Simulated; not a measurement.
# Pr2O6Al2, PBE: a self-consistent calculation at fixed positions

Program: an electronic-structure code (development build), plane waves with its own PAW datasets. The cell is strained, with displaced atoms. It was generated, and needn't be a real material.

## Input

Lengths are in Å, energies in eV and positions fractional. Keys for the starting density, mixing and convergence are left out.

```yaml
crystal:
  lattice:
    - [2.73618, 1.588446, 4.431375]
    - [-2.736075, 1.565477, 4.439468]
    - [-0.019839, -3.163605, 4.438864]
  atoms:
    - { symbol: Pr, position: [0.235383, 0.223132, 0.270225] }
    - { symbol: Pr, position: [0.736421, 0.774166, 0.729116] }
    - { symbol: O, position: [0.782866, 0.72125, 0.238374] }
    - { symbol: O, position: [0.248787, 0.792902, 0.675317] }
    - { symbol: O, position: [0.699587, 0.273795, 0.784586] }
    - { symbol: O, position: [0.190933, 0.278781, 0.788161] }
    - { symbol: O, position: [0.759658, 0.25745, 0.250359] }
    - { symbol: O, position: [0.279092, 0.765561, 0.217442] }
    - { symbol: Al, position: [0.997059, 0.998369, 0.997768] }
    - { symbol: Al, position: [0.534508, 0.49904, 0.485151] }
kpoints:
  mp_grid: { grid: [4, 4, 4], shift: [0.5, 0.5, 0.0] }
magnetization:
  spin_polarized: false
scf:
  occupations: { method: fermi_dirac }
  lower_state_search: "off"
hamiltonian:
  pseudopotentials: { kind: paw }
  xc: pbe
basis:
  ecutwfc: 420
```

## Result

- Free energy: -18363.3095 eV per cell, -1836.3310 eV per atom (its zero depends on the PAW datasets)
- Energy extrapolated to zero smearing: -18362.8287 eV per cell
- Valence electrons: 68
- k-points at the start of the run: 32
- Spin: not polarised

Electrons near each atom are the smooth valence density's integral over a sphere (radii in Å: Pr 1.40, O 0.95, Al 1.40). The spheres may overlap, only waves up to 11 Å⁻¹ are summed, and the values aren't ionic charges.

| Atom | Electrons |
|---|---|
| Pr 1 | 10.39 |
| Pr 2 | 10.31 |
| O 3 | 5.79 |
| O 4 | 5.75 |
| O 5 | 5.76 |
| O 6 | 5.71 |
| O 7 | 5.76 |
| O 8 | 5.73 |
| Al 9 | 3.49 |
| Al 10 | 3.90 |

Long-wave Fourier components of the smooth valence density, as the integral over the cell of the density times exp(-iG·r), in electrons:

| h k l | d, Å | Re | Im |
|---|---|---|---|
| 1 0 0 | 4.474 | 0.86 | 0.33 |
| 0 0 1 | 4.468 | -0.71 | -0.85 |
| 0 1 0 | 4.453 | 1.68 | -0.17 |
| 1 1 1 | 4.437 | -2.95 | 0.02 |
| 0 1 1 | 3.876 | -3.61 | -2.92 |
| 1 1 0 | 3.858 | -2.88 | -4.96 |
| 1 0 1 | 3.848 | -3.20 | -0.06 |
| 1 0 -1 | 2.747 | 2.21 | 2.16 |
| 1 -1 0 | 2.736 | 1.35 | -1.36 |
| 0 1 -1 | 2.727 | 0.46 | -2.76 |
| 1 1 2 | 2.725 | 2.64 | -1.33 |
| 1 2 1 | 2.722 | 1.65 | 0.35 |
| 2 1 1 | 2.722 | 1.97 | 1.17 |
| 1 -1 -1 | 2.343 | 1.78 | 0.05 |

This state isn't known to be the ground state. Spin polarisation was switched off, and a magnetic state may lie much lower.
